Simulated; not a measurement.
# Au2Bi2H8Pd, PBE: a self-consistent calculation at fixed positions

Program: an electronic-structure code (development build), plane waves with its own PAW datasets. The cell is a crystal's, with a point defect. It was generated, and needn't be a real material.

## Input

Lengths are in Å, energies in eV and positions fractional. Keys for the starting density, mixing and convergence are left out.

```yaml
crystal:
  lattice:
    - [0.036724, 4.668319, 0.000175]
    - [5.147451, -2.295393, -0.029445]
    - [1.748654, 0.012499, -7.548286]
  atoms:
    - { symbol: Au, position: [0.019317, 0.51758, 0.495853] }
    - { symbol: Au, position: [0.516861, 0.516593, 0.996525] }
    - { symbol: Bi, position: [0.227499, 0.988083, 0.743887] }
    - { symbol: Bi, position: [0.772957, 0.993787, 0.254549] }
    - { symbol: H, position: [0.788837, 0.133238, 0.579627] }
    - { symbol: H, position: [0.687277, 0.880051, 0.918561] }
    - { symbol: H, position: [0.185521, 0.87786, 0.431104] }
    - { symbol: H, position: [0.335955, 0.140142, 0.066894] }
    - { symbol: H, position: [0.74087, 0.525337, 0.660879] }
    - { symbol: H, position: [0.158411, 0.469471, 0.835214] }
    - { symbol: H, position: [0.279532, 0.47682, 0.361075] }
    - { symbol: H, position: [0.814752, 0.535736, 0.141411] }
    - { symbol: Pd, position: [0.66062, 0.789465, 0.588268] }
kpoints:
  mp_grid: { grid: [4, 4, 3], shift: [0.0, 0.0, 0.5] }
magnetization:
  spin_polarized: false
scf:
  occupations: { method: fermi_dirac }
  lower_state_search: "off"
hamiltonian:
  pseudopotentials: { kind: paw }
  xc: pbe
basis:
  ecutwfc: 420
```

## Result

- Free energy: -58185.0943 eV per cell, -4475.7765 eV per atom (its zero depends on the PAW datasets)
- Energy extrapolated to zero smearing: -58185.0163 eV per cell
- Valence electrons: 94
- k-points at the start of the run: 26
- Spin: not polarised

Electrons near each atom are the smooth valence density's integral over a sphere (radii in Å: Au 1.40, Bi 1.40, H 0.66, Pd 1.40). The spheres may overlap, only waves up to 11 Å⁻¹ are summed, and the values aren't ionic charges.

| Atom | Electrons |
|---|---|
| Au 1 | 17.95 |
| Au 2 | 17.80 |
| Bi 3 | 12.61 |
| Bi 4 | 12.65 |
| H 5 | 0.62 |
| H 6 | 0.58 |
| H 7 | 0.58 |
| H 8 | 0.56 |
| H 9 | 0.68 |
| H 10 | 0.52 |
| H 11 | 0.61 |
| H 12 | 0.58 |
| Pd 13 | 17.50 |

Long-wave Fourier components of the smooth valence density, as its integral over the cell times exp(-iG·r), in electrons:

| h k l | d, Å | Re | Im |
|---|---|---|---|
| 0 0 1 | 7.538 | -15.1 | 8.95 |
| 0 1 0 | 5.026 | -5.79 | 19.4 |
| 0 1 1 | 4.715 | -11.8 | -10.5 |
| 1 0 0 | 4.258 | -4.30 | 12.1 |
| 1 -1 0 | 4.210 | 12.2 | 10.1 |
| 1 0 1 | 3.873 | -10.4 | -10.7 |
| 1 -1 -1 | 3.837 | 7.50 | -12.9 |
| 0 1 -1 | 3.796 | 3.67 | -13.1 |
| 0 0 2 | 3.769 | 15.3 | -10.9 |
| 1 0 -1 | 3.561 | -32.0 | -1.97 |
| 1 -1 1 | 3.532 | 31.2 | -4.20 |
| 0 1 2 | 3.418 | -30.1 | 3.04 |
| 1 0 2 | 2.970 | 4.81 | 9.75 |
| 1 -1 -2 | 2.954 | -2.46 | 10.8 |

This state isn't known to be the ground state.
